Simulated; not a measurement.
# SrBi2O6, PBE: a self-consistent calculation at fixed positions

Program: an electronic-structure code (development build), plane waves with its own PAW datasets. The cell matches entry 1544910 of the Crystallography Open Database, at 1.015 times its volume per atom.

## Input

Lengths are in Å, energies in eV and positions fractional. Keys for the starting density, mixing and convergence are left out.

```yaml
crystal:
  lattice:
    - [2.783673, 4.821463, 0.0]
    - [-2.783673, 4.821463, 0.0]
    - [0.0, 0.0, 5.365778]
  atoms:
    - { symbol: Sr, position: [0.0, 0.0, 0.0] }
    - { symbol: Bi, position: [0.33333, 0.33334, 0.5] }
    - { symbol: Bi, position: [0.66667, 0.66666, 0.5] }
    - { symbol: O, position: [0.6278, 0.3722, 0.2764] }
    - { symbol: O, position: [0.0, 0.6278, 0.2764] }
    - { symbol: O, position: [0.3722, 0.0, 0.2764] }
    - { symbol: O, position: [0.0, 0.3722, 0.7236] }
    - { symbol: O, position: [0.3722, 0.6278, 0.7236] }
    - { symbol: O, position: [0.6278, 0.0, 0.7236] }
kpoints:
  mp_grid: { grid: [4, 4, 4], shift: [0.0, 0.0, 0.5] }
magnetization:
  spin_polarized: false
scf:
  occupations: { method: fermi_dirac, width: 0.0114 }
  lower_state_search: "off"
hamiltonian:
  pseudopotentials: { kind: paw }
  xc: pbe
basis:
  ecutwfc: 420
```

## Result

- Free energy: -31739.2804 eV per cell, -3526.5867 eV per atom (its zero depends on the PAW datasets)
- Energy extrapolated to zero smearing: -31739.2804 eV per cell
- Valence electrons: 76
- k-points at the start of the run: 10
- Spin: not polarised

Electrons near each atom are the smooth valence density's integral over a sphere (radii in Å: Sr 1.40, Bi 1.40, O 0.95). The spheres may overlap, only waves up to 11 Å⁻¹ are summed, and the values aren't ionic charges.

| Atom | Electrons |
|---|---|
| Sr 1 | 8.02 |
| Bi 2 | 13.10 |
| Bi 3 | 13.10 |
| O 4 | 5.64 |
| O 5 | 5.64 |
| O 6 | 5.64 |
| O 7 | 5.64 |
| O 8 | 5.64 |
| O 9 | 5.64 |

Long-wave Fourier components of the smooth valence density, as its integral over the cell times exp(-iG·r), in electrons:

| h k l | d, Å | Re | Im |
|---|---|---|---|
| 0 0 1 | 5.366 | -21.4 | 0.00 |
| 0 1 0 | 4.822 | -8.32 | 0.00 |
| 1 0 0 | 4.822 | -8.32 | 0.00 |
| 1 1 0 | 4.822 | -8.32 | 0.00 |
| 0 1 1 | 3.586 | 15.3 | 0.00 |
| 0 1 -1 | 3.586 | 15.3 | 0.00 |
| 1 0 1 | 3.586 | 15.3 | 0.00 |
| 1 0 -1 | 3.586 | 15.3 | 0.00 |
| 1 1 1 | 3.586 | 15.3 | 0.00 |
| 1 1 -1 | 3.586 | 15.3 | 0.00 |
| 1 2 0 | 2.784 | 6.42 | 0.00 |
| 1 -1 0 | 2.784 | 6.42 | 0.00 |
| 2 1 0 | 2.784 | 6.42 | 0.00 |
| 0 0 2 | 2.683 | -5.49 | 0.00 |

This state isn't known to be the ground state.
